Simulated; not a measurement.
# Ag2F6Rb2, a composed functional: a self-consistent calculation at fixed positions

Program: an electronic-structure code (development build), plane waves with its own PAW datasets. The cell is a known structure type with other elements put in, at an estimated volume, with no exact symmetry. It was generated, and needn't be a real material.

## Input

Lengths are in Å, energies in eV and positions fractional. Keys for the starting density, mixing and convergence are left out.

```yaml
crystal:
  lattice:
    - [-3.30488687, 3.28202789, 4.26335165]
    - [3.34105193, -3.19468507, 4.2249385]
    - [3.0802909, 2.9700891, -4.1977929]
  atoms:
    - { symbol: Ag, position: [0.512354, 0.013999, 0.521442] }
    - { symbol: Ag, position: [0.993479, 0.500176, 0.500646] }
    - { symbol: F, position: [0.752552, 0.250389, 0.496633] }
    - { symbol: F, position: [0.254713, 0.773903, 0.504826] }
    - { symbol: Rb, position: [0.253185, 0.25773, 0.008147] }
    - { symbol: Rb, position: [0.743432, 0.736911, 0.975838] }
    - { symbol: F, position: [0.725331, 0.229996, 0.951198] }
    - { symbol: F, position: [0.221885, 0.256112, 0.498589] }
    - { symbol: F, position: [0.273368, 0.782077, 0.047748] }
    - { symbol: F, position: [0.772751, 0.723171, 0.501479] }
kpoints:
  mp_grid: { grid: [4, 4, 4], shift: [0.0, 0.5, 0.0] }
magnetization:
  spin_polarized: false
scf:
  occupations: { method: fermi_dirac }
  lower_state_search: "off"
hamiltonian:
  pseudopotentials: { kind: paw }
  xc: { exchange: rpbe, correlation: none }
basis:
  ecutwfc: 420
```

## Result

- Free energy: -26322.6575 eV per cell, -2632.2657 eV per atom (its zero depends on the PAW datasets)
- Energy extrapolated to zero smearing: -26322.6242 eV per cell
- Valence electrons: 98
- k-points at the start of the run: 32
- Spin: not polarised

Electrons near each atom are the smooth valence density's integral over a sphere (radii in Å: Ag 1.40, F 0.96, Rb 1.40). The spheres may overlap, only waves up to 11 Å⁻¹ are summed, and the values aren't ionic charges.

| Atom | Electrons |
|---|---|
| Ag 1 | 18.34 |
| Ag 2 | 18.00 |
| F 3 | 6.69 |
| F 4 | 6.68 |
| Rb 5 | 7.45 |
| Rb 6 | 7.45 |
| F 7 | 6.75 |
| F 8 | 6.67 |
| F 9 | 6.68 |
| F 10 | 6.69 |

Long-wave Fourier components of the smooth valence density, as the integral over the cell of the density times exp(-iG·r), in electrons:

| h k l | d, Å | Re | Im |
|---|---|---|---|
| 0 1 0 | 5.138 | 0.78 | -1.62 |
| 1 0 -1 | 5.091 | 0.63 | 0.12 |
| 1 0 0 | 5.079 | -0.28 | 1.87 |
| 0 1 -1 | 4.977 | -0.44 | -0.46 |
| 1 -1 0 | 4.638 | -31.9 | -2.71 |
| 0 0 1 | 4.320 | -31.7 | 2.77 |
| 1 1 -1 | 4.243 | 31.1 | 2.21 |
| 1 -1 -1 | 3.204 | 24.4 | 2.74 |
| 2 0 -1 | 3.145 | -23.9 | -0.72 |
| 1 -1 1 | 3.120 | 23.9 | -0.14 |
| 0 2 -1 | 3.117 | -23.7 | 1.33 |
| 1 1 0 | 3.060 | -23.3 | -1.01 |
| 1 1 -2 | 2.996 | -22.8 | -3.60 |
| 2 -1 -1 | 2.776 | -4.17 | 0.30 |

This state isn't known to be the ground state.
